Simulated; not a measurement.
# NaH4P3, PBE: a self-consistent calculation at fixed positions

Program: an electronic-structure code (development build), plane waves with its own PAW datasets. The cell is a known structure type with other elements put in, then strained and with its atoms displaced. It was generated, and needn't be a real material.

## Input

Lengths are in Å, energies in eV and positions fractional. Keys for the starting density, mixing and convergence are left out.

```yaml
crystal:
  lattice:
    - [1.808249, 3.23746, 0.044155]
    - [-1.867439, 3.271634, 0.059533]
    - [-0.020669, -2.012429, 9.858932]
  atoms:
    - { symbol: Na, position: [0.51307, 0.500962, 0.498288] }
    - { symbol: H, position: [0.075818, 0.035386, 0.267352] }
    - { symbol: H, position: [0.92317, 0.99366, 0.739491] }
    - { symbol: H, position: [0.34537, 0.242047, 0.897877] }
    - { symbol: H, position: [0.739008, 0.784596, 0.117862] }
    - { symbol: P, position: [0.258877, 0.17928, 0.681835] }
    - { symbol: P, position: [0.675659, 0.800433, 0.336185] }
    - { symbol: P, position: [0.94292, 0.051527, 0.00683] }
kpoints:
  mp_grid: { grid: [6, 6, 2], shift: [0.0, 0.0, 0.5] }
magnetization:
  spin_polarized: false
scf:
  occupations: { method: fermi_dirac }
  lower_state_search: "off"
hamiltonian:
  pseudopotentials: { kind: paw }
  xc: pbe
basis:
  ecutwfc: 420
```

## Result

- Free energy: -3808.9299 eV per cell, -476.1162 eV per atom (its zero depends on the PAW datasets)
- Energy extrapolated to zero smearing: -3808.8440 eV per cell
- Valence electrons: 28
- k-points at the start of the run: 36
- Spin: not polarised

Electrons near each atom are the smooth valence density's integral over a sphere (radii in Å: Na 1.40, H 0.66, P 1.39). The spheres may overlap, only waves up to 11 Å⁻¹ are summed, and the values aren't ionic charges.

| Atom | Electrons |
|---|---|
| Na 1 | 8.53 |
| H 2 | 0.48 |
| H 3 | 0.51 |
| H 4 | 0.48 |
| H 5 | 0.48 |
| P 6 | 4.04 |
| P 7 | 4.06 |
| P 8 | 3.79 |

Long-wave Fourier components of the smooth valence density, as its integral over the cell times exp(-iG·r), in electrons:

| h k l | d, Å | Re | Im |
|---|---|---|---|
| 0 0 1 | 9.889 | -7.03 | -0.12 |
| 0 0 2 | 4.945 | 5.97 | 0.36 |
| 0 0 3 | 3.296 | -1.21 | -1.11 |
| 1 1 -1 | 3.223 | -3.70 | 1.50 |
| 0 1 0 | 3.214 | -2.15 | -0.56 |
| 1 1 0 | 3.199 | 4.78 | -1.23 |
| 1 0 0 | 3.160 | -5.35 | 1.13 |
| 0 1 -1 | 3.137 | 4.20 | -1.05 |
| 1 0 -1 | 3.099 | 5.18 | -0.43 |
| 0 1 1 | 2.982 | 10.8 | -0.62 |
| 1 1 -2 | 2.945 | 8.89 | 0.29 |
| 1 0 1 | 2.928 | 10.8 | 0.36 |
| 1 1 1 | 2.891 | -4.95 | 1.42 |
| 0 1 -2 | 2.807 | -5.72 | 0.17 |

This state isn't known to be the ground state.
